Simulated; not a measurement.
# Ru6Ca2, RPBE: a self-consistent calculation at fixed positions

Program: an electronic-structure code (development build), plane waves with its own PAW datasets. The cell is disordered. It was generated, and needn't be a real material.

## Input

Lengths are in Å, energies in eV and positions fractional. Keys for the starting density, mixing and convergence are left out.

```yaml
crystal:
  lattice:
    - [6.298719, 0.98736, -0.038325]
    - [-0.515432, 4.289101, 0.481688]
    - [0.63058, -0.938323, 4.953747]
  atoms:
    - { symbol: Ru, position: [0.698245, 0.857343, 0.559002] }
    - { symbol: Ru, position: [0.937714, 0.54797, 0.198813] }
    - { symbol: Ru, position: [0.596052, 0.387387, 0.794217] }
    - { symbol: Ru, position: [0.898126, 0.024954, 0.952527] }
    - { symbol: Ru, position: [0.301678, 0.488634, 0.353615] }
    - { symbol: Ru, position: [0.984327, 0.498532, 0.694641] }
    - { symbol: Ca, position: [0.275411, 0.023745, 0.668202] }
    - { symbol: Ca, position: [0.493352, 0.954361, 0.129473] }
kpoints:
  mp_grid: { grid: [3, 4, 4], shift: [0.0, 0.5, 0.0] }
magnetization:
  spin_polarized: false
scf:
  occupations: { method: fermi_dirac }
  lower_state_search: "off"
hamiltonian:
  pseudopotentials: { kind: paw }
  xc: rpbe
basis:
  ecutwfc: 420
```

## Result

- Free energy: -38951.2144 eV per cell, -4868.9018 eV per atom (its zero depends on the PAW datasets)
- Energy extrapolated to zero smearing: -38951.0481 eV per cell
- Valence electrons: 116
- k-points at the start of the run: 24
- Spin: not polarised

Electrons near each atom are the smooth valence density's integral over a sphere (radii in Å: Ru 1.40, Ca 1.40). The spheres may overlap, only waves up to 11 Å⁻¹ are summed, and the values aren't ionic charges.

| Atom | Electrons |
|---|---|
| Ru 1 | 15.35 |
| Ru 2 | 15.28 |
| Ru 3 | 15.24 |
| Ru 4 | 15.41 |
| Ru 5 | 15.21 |
| Ru 6 | 15.45 |
| Ca 7 | 9.00 |
| Ca 8 | 8.98 |

Long-wave Fourier components of the smooth valence density, as its integral over the cell times exp(-iG·r), in electrons:

| h k l | d, Å | Re | Im |
|---|---|---|---|
| 1 0 0 | 6.345 | 7.92 | 14.5 |
| 0 0 1 | 5.040 | -2.93 | 11.9 |
| 0 1 0 | 4.325 | -11.8 | 3.30 |
| 1 0 1 | 4.135 | -5.26 | 9.28 |
| 1 0 -1 | 3.781 | 19.6 | 9.16 |
| 1 1 0 | 3.648 | -17.1 | 10.6 |
| 1 -1 0 | 3.504 | -4.91 | 3.82 |
| 0 1 -1 | 3.443 | 0.88 | -15.2 |
| 2 0 0 | 3.172 | 7.68 | 11.6 |
| 0 1 1 | 3.142 | 17.2 | -1.17 |
| 1 -1 1 | 3.063 | 9.36 | -1.60 |
| 1 1 -1 | 2.991 | 7.64 | -11.6 |
| 1 1 1 | 2.920 | 22.0 | 6.25 |
| 2 0 1 | 2.803 | 34.7 | 9.59 |

This state isn't known to be the ground state.
